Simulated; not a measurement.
# NaBr, r2SCAN: a self-consistent calculation at fixed positions

Program: an electronic-structure code (development build), plane waves with its own PAW datasets. The cell is disordered. It was generated, and needn't be a real material.

## Input

Lengths are in Å, energies in eV and positions fractional. Keys for the starting density, mixing and convergence are left out.

```yaml
crystal:
  lattice:
    - [4.294371, 0.511817, -0.151188]
    - [0.151279, 3.118423, -0.403535]
    - [0.281231, 0.850081, 4.087344]
  atoms:
    - { symbol: Na, position: [0.717249, 0.552307, 0.720362] }
    - { symbol: Br, position: [0.162338, 0.832029, 0.18282] }
kpoints:
  mp_grid: { grid: [4, 6, 4], shift: [0.5, 0.5, 0.0] }
magnetization:
  spin_polarized: false
scf:
  occupations: { method: fermi_dirac, width: 0.0392 }
  lower_state_search: "off"
hamiltonian:
  pseudopotentials: { kind: paw }
  xc: r2scan
basis:
  ecutwfc: 500
```

## Result

- Free energy: -4284.0778 eV per cell, -2142.0389 eV per atom (its zero depends on the PAW datasets)
- Energy extrapolated to zero smearing: -4284.0778 eV per cell
- Valence electrons: 16
- k-points at the start of the run: 48
- Spin: not polarised

Electrons near each atom are the smooth valence density's integral over a sphere (radii in Å: Na 1.40, Br 1.40). The spheres may overlap, only waves up to 11 Å⁻¹ are summed, and the values aren't ionic charges.

| Atom | Electrons |
|---|---|
| Na 1 | 8.14 |
| Br 2 | 6.13 |

Long-wave Fourier components of the smooth valence density, as the integral over the cell of the density times exp(-iG·r), in electrons:

| h k l | d, Å | Re | Im |
|---|---|---|---|
| 1 0 0 | 4.261 | 0.98 | 3.24 |
| 0 0 1 | 4.167 | 0.54 | 3.03 |
| 0 1 0 | 3.095 | -4.87 | 4.89 |
| 1 0 1 | 3.047 | -7.82 | -4.98 |
| 1 0 -1 | 2.916 | 9.22 | 0.47 |
| 1 1 0 | 2.728 | 1.57 | -6.28 |
| 0 1 1 | 2.573 | 1.12 | -6.37 |
| 0 1 -1 | 2.404 | 2.01 | 6.58 |
| 1 1 1 | 2.384 | 6.71 | -1.04 |
| 1 -1 0 | 2.327 | 2.32 | -6.39 |
| 1 1 -1 | 2.193 | -5.01 | 2.81 |
| 2 0 0 | 2.130 | -5.57 | -3.12 |
| 0 0 2 | 2.083 | -5.72 | -2.67 |
| 1 -1 -1 | 2.058 | -4.63 | -2.56 |

This state isn't known to be the ground state.
